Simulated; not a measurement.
# Na2As4In2Se4S, r2SCAN: a self-consistent calculation at fixed positions

Program: an electronic-structure code (development build), plane waves with its own PAW datasets. The cell is a crystal's, with a point defect. It was generated, and needn't be a real material.

## Input

Lengths are in Å, energies in eV and positions fractional. Keys for the starting density, mixing and convergence are left out.

```yaml
crystal:
  lattice:
    - [-0.061596, -0.005489, 6.845298]
    - [6.321814, 0.035112, -0.061487]
    - [3.231345, 7.469223, -3.459579]
  atoms:
    - { symbol: Na, position: [0.261376, 0.99624, 0.003891] }
    - { symbol: Na, position: [0.759581, 0.038852, 0.977933] }
    - { symbol: As, position: [0.582581, 0.631182, 0.161904] }
    - { symbol: As, position: [0.449325, 0.365624, 0.841896] }
    - { symbol: As, position: [0.88719, 0.817908, 0.786426] }
    - { symbol: As, position: [0.116312, 0.166294, 0.203935] }
    - { symbol: In, position: [0.799, 0.534801, 0.0215] }
    - { symbol: In, position: [0.232551, 0.489963, 0.998416] }
    - { symbol: Se, position: [0.853067, 0.415906, 0.660549] }
    - { symbol: Se, position: [0.135415, 0.586913, 0.311394] }
    - { symbol: Se, position: [0.698833, 0.061033, 0.367422] }
    - { symbol: Se, position: [0.309479, 0.920282, 0.647572] }
    - { symbol: S, position: [0.972281, 0.809711, 0.546588] }
kpoints:
  mp_grid: { grid: [3, 3, 3], shift: [0.5, 0.5, 0.5] }
magnetization:
  spin_polarized: false
scf:
  occupations: { method: fermi_dirac }
  lower_state_search: "off"
hamiltonian:
  pseudopotentials: { kind: paw }
  xc: r2scan
basis:
  ecutwfc: 500
```

## Result

- Free energy: -56472.8518 eV per cell, -4344.0655 eV per atom (its zero depends on the PAW datasets)
- Energy extrapolated to zero smearing: -56472.6972 eV per cell
- Valence electrons: 174
- k-points at the start of the run: 14
- Spin: not polarised

Electrons near each atom are the smooth valence density's integral over a sphere (radii in Å: Na 1.40, As 1.40, In 1.40, Se 1.40, S 1.32). The spheres may overlap, only waves up to 11 Å⁻¹ are summed, and the values aren't ionic charges.

| Atom | Electrons |
|---|---|
| Na 1 | 8.36 |
| Na 2 | 8.42 |
| As 3 | 13.97 |
| As 4 | 13.85 |
| As 5 | 14.08 |
| As 6 | 13.92 |
| In 7 | 11.69 |
| In 8 | 11.61 |
| Se 9 | 14.74 |
| Se 10 | 14.72 |
| Se 11 | 15.04 |
| Se 12 | 14.79 |
| S 13 | 5.45 |

Long-wave Fourier components of the smooth valence density, as its integral over the cell times exp(-iG·r), in electrons:

| h k l | d, Å | Re | Im |
|---|---|---|---|
| 0 0 1 | 7.449 | 24.3 | 0.64 |
| 1 0 -1 | 6.223 | -3.13 | -2.28 |
| 1 0 0 | 6.216 | 13.4 | 3.51 |
| 0 1 1 | 5.841 | -22.2 | -1.50 |
| 0 1 0 | 5.796 | -8.59 | 6.37 |
| 1 -1 -1 | 4.687 | -2.17 | 2.55 |
| 1 1 0 | 4.601 | -3.60 | 3.69 |
| 1 0 -2 | 4.022 | -1.38 | 7.82 |
| 1 0 1 | 4.016 | -14.4 | -5.07 |
| 1 -1 -2 | 3.984 | 5.74 | 0.47 |
| 1 -1 0 | 3.951 | -0.04 | -6.18 |
| 1 1 1 | 3.926 | -4.72 | 1.01 |
| 0 1 2 | 3.926 | 11.4 | 3.25 |
| 1 1 -1 | 3.902 | 0.02 | -5.61 |

This state isn't known to be the ground state.
